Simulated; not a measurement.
# CaTiO3, CAM-B3LYP: a self-consistent calculation at fixed positions

Program: an electronic-structure code (development build), plane waves with its own PAW datasets. The cell matches entry 1011211 of the Crystallography Open Database, at 0.962 times its volume per atom.

## Input

Lengths are in Å, energies in eV and positions fractional. Keys for the starting density, mixing and convergence are left out.

```yaml
crystal:
  lattice:
    - [3.74645048, 0.0, 0.0]
    - [0.0, 3.74645048, 0.0]
    - [0.0, 0.0, 3.74645048]
  atoms:
    - { symbol: Ca, position: [0.0, 0.0, 0.0] }
    - { symbol: Ti, position: [0.5, 0.5, 0.5] }
    - { symbol: O, position: [0.5, 0.5, 0.0] }
    - { symbol: O, position: [0.0, 0.5, 0.5] }
    - { symbol: O, position: [0.5, 0.0, 0.5] }
kpoints:
  mp_grid: { grid: [3, 3, 3], shift: [0, 0, 0] }
magnetization:
  spin_polarized: false
scf:
  occupations: { method: fermi_dirac }
hamiltonian:
  pseudopotentials: { kind: paw }
  xc: cam_b3lyp
basis:
  ecutwfc: 420
```

## Result

The hybrid ran on the mesh above. Its free energy and density were then corrected to a 5×5×5 mesh, by adding the change that a BLYP run showed between the two meshes.

- Free energy: -6044.4326 eV per cell, -1208.8865 eV per atom (its zero depends on the PAW datasets)
- Valence electrons: 40
- k-points at the start of the run: 4
- Spin: not polarised

Electrons near each atom are the smooth valence density's integral over a sphere (radii in Å: Ca 1.40, Ti 1.40, O 0.95). The spheres may overlap, only waves up to 11 Å⁻¹ are summed, and the values aren't ionic charges.

| Atom | Electrons |
|---|---|
| Ca 1 | 8.38 |
| Ti 2 | 12.84 |
| O 3 | 5.88 |
| O 4 | 5.88 |
| O 5 | 5.88 |

Long-wave Fourier components of the smooth valence density, as its integral over the cell times exp(-iG·r), in electrons:

| h k l | d, Å | Re | Im |
|---|---|---|---|
| 0 0 1 | 3.747 | -6.81 | 0.00 |
| 0 1 0 | 3.747 | -6.81 | 0.00 |
| 1 0 0 | 3.747 | -6.81 | 0.00 |
| 0 1 1 | 2.649 | 7.20 | 0.00 |
| 0 1 -1 | 2.649 | 7.20 | 0.00 |
| 1 0 1 | 2.649 | 7.20 | 0.00 |
| 1 0 -1 | 2.649 | 7.20 | 0.00 |
| 1 1 0 | 2.649 | 7.20 | 0.00 |
| 1 -1 0 | 2.649 | 7.20 | 0.00 |
| 1 1 1 | 2.163 | 9.05 | 0.00 |
| 1 1 -1 | 2.163 | 9.05 | 0.00 |
| 1 -1 1 | 2.163 | 9.05 | 0.00 |
| 1 -1 -1 | 2.163 | 9.05 | 0.00 |
| 0 0 2 | 1.873 | 16.0 | 0.00 |

This state isn't known to be the ground state.
